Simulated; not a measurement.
# Bi2Br2O2, HSE06: a self-consistent calculation at fixed positions

Program: an electronic-structure code (development build), plane waves with its own PAW datasets. The cell is a known structure type with other elements put in, then strained and with its atoms displaced. It was generated, and needn't be a real material.

## Input

Lengths are in Å, energies in eV and positions fractional. Keys for the starting density, mixing and convergence are left out.

```yaml
crystal:
  lattice:
    - [3.976698, 0.062203, -0.08238]
    - [0.062203, 3.898641, 0.00923]
    - [-0.15581, 0.017457, 7.434501]
  atoms:
    - { symbol: Bi, position: [0.270062, 0.212406, 0.362741] }
    - { symbol: Bi, position: [0.780478, 0.714547, 0.63097] }
    - { symbol: Br, position: [0.816714, 0.793151, 0.160287] }
    - { symbol: Br, position: [0.220972, 0.200903, 0.806795] }
    - { symbol: O, position: [0.786252, 0.202414, 0.430536] }
    - { symbol: O, position: [0.240959, 0.724858, 0.516502] }
kpoints:
  mp_grid: { grid: [3, 3, 1], shift: [0, 0, 0] }
magnetization:
  spin_polarized: false
scf:
  occupations: { method: gaussian, width: 0.0223 }
hamiltonian:
  pseudopotentials: { kind: paw }
  xc: hse06
basis:
  ecutwfc: 420
```

## Result

The hybrid ran on the mesh above. Its free energy and density were then corrected to a 5×5×3 mesh, by adding the change that a PBE run showed between the two meshes.

- Free energy: -31503.3028 eV per cell, -5250.5505 eV per atom (its zero depends on the PAW datasets)
- Valence electrons: 56
- k-points at the start of the run: 5
- Spin: not polarised

Electrons near each atom are the smooth valence density's integral over a sphere (radii in Å: Bi 1.40, Br 1.40, O 0.95). The spheres may overlap, only waves up to 11 Å⁻¹ are summed, and the values aren't ionic charges.

| Atom | Electrons |
|---|---|
| Bi 1 | 12.98 |
| Bi 2 | 12.76 |
| Br 3 | 6.18 |
| Br 4 | 6.16 |
| O 5 | 5.85 |
| O 6 | 5.84 |

Long-wave Fourier components of the smooth valence density, as its integral over the cell times exp(-iG·r), in electrons:

| h k l | d, Å | Re | Im |
|---|---|---|---|
| 0 0 1 | 7.430 | -22.9 | -1.72 |
| 1 0 0 | 3.973 | 4.63 | -0.51 |
| 0 1 0 | 3.897 | 3.19 | 0.24 |
| 0 0 2 | 3.715 | 1.19 | 1.66 |
| 1 0 -1 | 3.566 | 3.90 | -0.10 |
| 0 1 1 | 3.459 | -8.95 | -3.64 |
| 1 0 1 | 3.444 | -5.17 | 1.92 |
| 0 1 -1 | 3.443 | 9.61 | 3.36 |
| 1 1 0 | 2.827 | -10.2 | 0.62 |
| 1 0 -2 | 2.772 | -13.5 | 2.12 |
| 1 -1 0 | 2.739 | 9.92 | -3.43 |
| 0 1 2 | 2.697 | 20.0 | 6.82 |
| 0 1 -2 | 2.681 | -21.5 | -1.39 |
| 1 1 -1 | 2.665 | -2.24 | 1.43 |

This state isn't known to be the ground state.
